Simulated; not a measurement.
# PrIr3, PBE: a self-consistent calculation at fixed positions

Program: an electronic-structure code (development build), plane waves with its own PAW datasets. The cell is a known structure type with other elements put in, at an estimated volume. It was generated, and needn't be a real material.

## Input

Lengths are in Å, energies in eV and positions fractional. Keys for the starting density, mixing and convergence are left out.

```yaml
crystal:
  lattice:
    - [4.071207, 0.0, 0.0]
    - [0.0, 4.071207, 0.0]
    - [0.0, 0.0, 4.071207]
  atoms:
    - { symbol: Pr, position: [0.0, 0.0, 0.0] }
    - { symbol: Ir, position: [0.0, 0.5, 0.5] }
    - { symbol: Ir, position: [0.5, 0.0, 0.5] }
    - { symbol: Ir, position: [0.5, 0.5, 0.0] }
kpoints:
  mp_grid: { grid: [5, 5, 5], shift: [0.0, 0.0, 0.0] }
magnetization:
  spin_polarized: false
scf:
  occupations: { method: fermi_dirac }
  lower_state_search: "off"
hamiltonian:
  pseudopotentials: { kind: paw }
  xc: pbe
basis:
  ecutwfc: 420
```

## Result

- Free energy: -42742.2872 eV per cell, -10685.5718 eV per atom (its zero depends on the PAW datasets)
- Energy extrapolated to zero smearing: -42742.1836 eV per cell
- Valence electrons: 64
- k-points at the start of the run: 10
- Spin: not polarised

Electrons near each atom are the smooth valence density's integral over a sphere (radii in Å: Pr 1.40, Ir 1.40). The spheres may overlap, only waves up to 11 Å⁻¹ are summed, and the values aren't ionic charges.

| Atom | Electrons |
|---|---|
| Pr 1 | 10.86 |
| Ir 2 | 15.99 |
| Ir 3 | 15.99 |
| Ir 4 | 15.99 |

Long-wave Fourier components of the smooth valence density, as the integral over the cell of the density times exp(-iG·r), in electrons:

| h k l | d, Å | Re | Im |
|---|---|---|---|
| 0 0 1 | 4.071 | -4.53 | 0.00 |
| 0 1 0 | 4.071 | -4.53 | 0.00 |
| 1 0 0 | 4.071 | -4.53 | 0.00 |
| 0 1 1 | 2.879 | -4.31 | 0.00 |
| 0 1 -1 | 2.879 | -4.31 | 0.00 |
| 1 0 1 | 2.879 | -4.31 | 0.00 |
| 1 0 -1 | 2.879 | -4.31 | 0.00 |
| 1 1 0 | 2.879 | -4.31 | 0.00 |
| 1 -1 0 | 2.879 | -4.31 | 0.00 |
| 1 1 1 | 2.350 | 25.6 | 0.00 |
| 1 1 -1 | 2.350 | 25.6 | 0.00 |
| 1 -1 1 | 2.350 | 25.6 | 0.00 |
| 1 -1 -1 | 2.350 | 25.6 | 0.00 |
| 0 0 2 | 2.036 | 19.9 | 0.00 |

This state isn't known to be the ground state. Spin polarisation was switched off, and a magnetic state may lie much lower.
